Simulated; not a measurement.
# CoMn, PBE: a self-consistent calculation at fixed positions

Program: an electronic-structure code (development build), plane waves with its own PAW datasets. The cell is a known structure type with other elements put in, at an estimated volume, with no exact symmetry. It was generated, and needn't be a real material.

## Input

Lengths are in Å, energies in eV and positions fractional. Keys for the starting density, mixing and convergence are left out.

```yaml
crystal:
  lattice:
    - [2.63949464, -0.0092738, -0.037791]
    - [-1.27765538, 2.26961783, -0.13692904]
    - [-0.11241434, 0.00478927, 4.21946762]
  atoms:
    - { symbol: Co, position: [0.324024921, 0.651477563, 0.244144794], spin: 2.38, spin_axis: [0.0, 0.0, 1.0] }
    - { symbol: Mn, position: [0.668834986, 0.317621098, 0.748399052], spin: 3.57, spin_axis: [0.86603, 0.0, -0.5] }
kpoints:
  mp_grid: { grid: [8, 8, 4], shift: [0.0, 0.0, 0.0] }
magnetization:
  noncollinear: true
  spin_orbit: false
scf:
  occupations: { method: fermi_dirac, width: 0.0671 }
hamiltonian:
  pseudopotentials: { kind: paw }
  xc: pbe
basis:
  ecutwfc: 420
```

## Result

The moments were held by a constraint that the input above leaves out: spin_locking {"lock_directions": true}.

- Free energy: -9024.4125 eV per cell, -4512.2063 eV per atom (its zero depends on the PAW datasets)
- Energy extrapolated to zero smearing: -9024.3892 eV per cell
- Valence electrons: 32
- k-points at the start of the run: 132
- Spin: spinor wavefunctions
- Total spin moment of the cell: about (1.2, 0.0, 0.5) μB

Electrons near each atom are the smooth valence density's integral over a sphere (radii in Å: Co 1.39, Mn 1.40). The spheres may overlap, only waves up to 11 Å⁻¹ are summed, and the values aren't ionic charges. The spin moments are the program's own, under a smooth weight round each atom that overlaps its neighbours', so an atom can show some of a neighbour's spin and they needn't add up to the total.

| Atom | Electrons | Spin moment (x, y, z), μB |
|---|---|---|
| Co 1 | 16.71 | 0.01, 0.00, 1.20 |
| Mn 2 | 14.67 | 1.13, 0.00, -0.66 |

Long-wave Fourier components of the smooth valence density, as its integral over the cell times exp(-iG·r), in electrons:

| h k l | d, Å | Re | Im |
|---|---|---|---|
| 0 0 1 | 4.208 | 0.41 | -2.14 |
| 1 0 0 | 2.292 | -8.88 | -2.10 |
| 1 -1 0 | 2.266 | -9.88 | 2.57 |
| 0 1 0 | 2.265 | -9.54 | 0.95 |
| 0 0 2 | 2.104 | -17.7 | -0.89 |
| 1 0 -1 | 2.074 | 15.4 | -1.03 |
| 0 1 -1 | 2.053 | -15.0 | -2.14 |
| 1 -1 -1 | 1.996 | -14.5 | 0.33 |
| 1 -1 1 | 1.995 | 14.2 | 0.41 |
| 1 0 1 | 1.957 | -14.8 | 0.27 |
| 0 1 1 | 1.941 | 13.9 | 2.75 |
| 1 0 -2 | 1.606 | 6.64 | 1.51 |
| 0 1 -2 | 1.596 | 6.40 | -1.37 |
| 1 -1 -2 | 1.542 | 6.25 | -2.41 |
